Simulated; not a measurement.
# Au2SbCdCl6, HSE06: a self-consistent calculation at fixed positions

Program: an electronic-structure code (development build), plane waves with its own PAW datasets. The cell is a known structure type with other elements put in, at an estimated volume. It was generated, and needn't be a real material.

## Input

Lengths are in Å, energies in eV and positions fractional. Keys for the starting density, mixing and convergence are left out.

```yaml
crystal:
  lattice:
    - [0.0, 5.01603, 5.01603]
    - [5.01603, 0.0, 5.01603]
    - [5.01603, 5.01603, 0.0]
  atoms:
    - { symbol: Au, position: [0.25, 0.25, 0.25] }
    - { symbol: Au, position: [0.75, 0.75, 0.75] }
    - { symbol: Sb, position: [0.0, 0.0, 0.0] }
    - { symbol: Cd, position: [0.5, 0.5, 0.5] }
    - { symbol: Cl, position: [0.75373, 0.24627, 0.24627] }
    - { symbol: Cl, position: [0.24627, 0.75373, 0.24627] }
    - { symbol: Cl, position: [0.24627, 0.75373, 0.75373] }
    - { symbol: Cl, position: [0.75373, 0.24627, 0.75373] }
    - { symbol: Cl, position: [0.24627, 0.24627, 0.75373] }
    - { symbol: Cl, position: [0.75373, 0.75373, 0.24627] }
kpoints:
  mp_grid: { grid: [2, 2, 2], shift: [0, 0, 0] }
magnetization:
  spin_polarized: false
scf:
  occupations: { method: fermi_dirac, width: 0.0294 }
hamiltonian:
  pseudopotentials: { kind: paw }
  xc: hse06
basis:
  ecutwfc: 420
```

## Result

The hybrid ran on the mesh above. Its free energy and density were then corrected to a 3×3×3 mesh, by adding the change that a PBE run showed between the two meshes.

- Free energy: -47533.2511 eV per cell, -4753.3251 eV per atom (its zero depends on the PAW datasets)
- Valence electrons: 115
- k-points at the start of the run: 3
- Spin: not polarised

Electrons near each atom are the smooth valence density's integral over a sphere (radii in Å: Au 1.40, Sb 1.40, Cd 1.40, Cl 1.28). The spheres may overlap, only waves up to 11 Å⁻¹ are summed, and the values aren't ionic charges.

| Atom | Electrons |
|---|---|
| Au 1 | 17.49 |
| Au 2 | 17.49 |
| Sb 3 | 13.08 |
| Cd 4 | 18.70 |
| Cl 5 | 6.28 |
| Cl 6 | 6.28 |
| Cl 7 | 6.28 |
| Cl 8 | 6.28 |
| Cl 9 | 6.28 |
| Cl 10 | 6.28 |

Long-wave Fourier components of the smooth valence density, as its integral over the cell times exp(-iG·r), in electrons:

| h k l | d, Å | Re | Im |
|---|---|---|---|
| 0 0 1 | 5.792 | -4.29 | 0.00 |
| 0 1 0 | 5.792 | -4.29 | 0.00 |
| 1 0 0 | 5.792 | -4.29 | 0.00 |
| 1 1 1 | 5.792 | -4.29 | 0.00 |
| 0 1 1 | 5.016 | 8.06 | 0.00 |
| 1 0 1 | 5.016 | 8.06 | 0.00 |
| 1 1 0 | 5.016 | 8.06 | 0.00 |
| 1 1 2 | 3.547 | 42.6 | 0.00 |
| 1 -1 0 | 3.547 | 42.6 | 0.00 |
| 0 1 -1 | 3.547 | 42.6 | 0.00 |
| 1 0 -1 | 3.547 | 42.6 | 0.00 |
| 1 2 1 | 3.547 | 42.6 | 0.00 |
| 2 1 1 | 3.547 | 42.6 | 0.00 |
| 1 -1 1 | 3.025 | -4.85 | 0.00 |

This state isn't known to be the ground state.
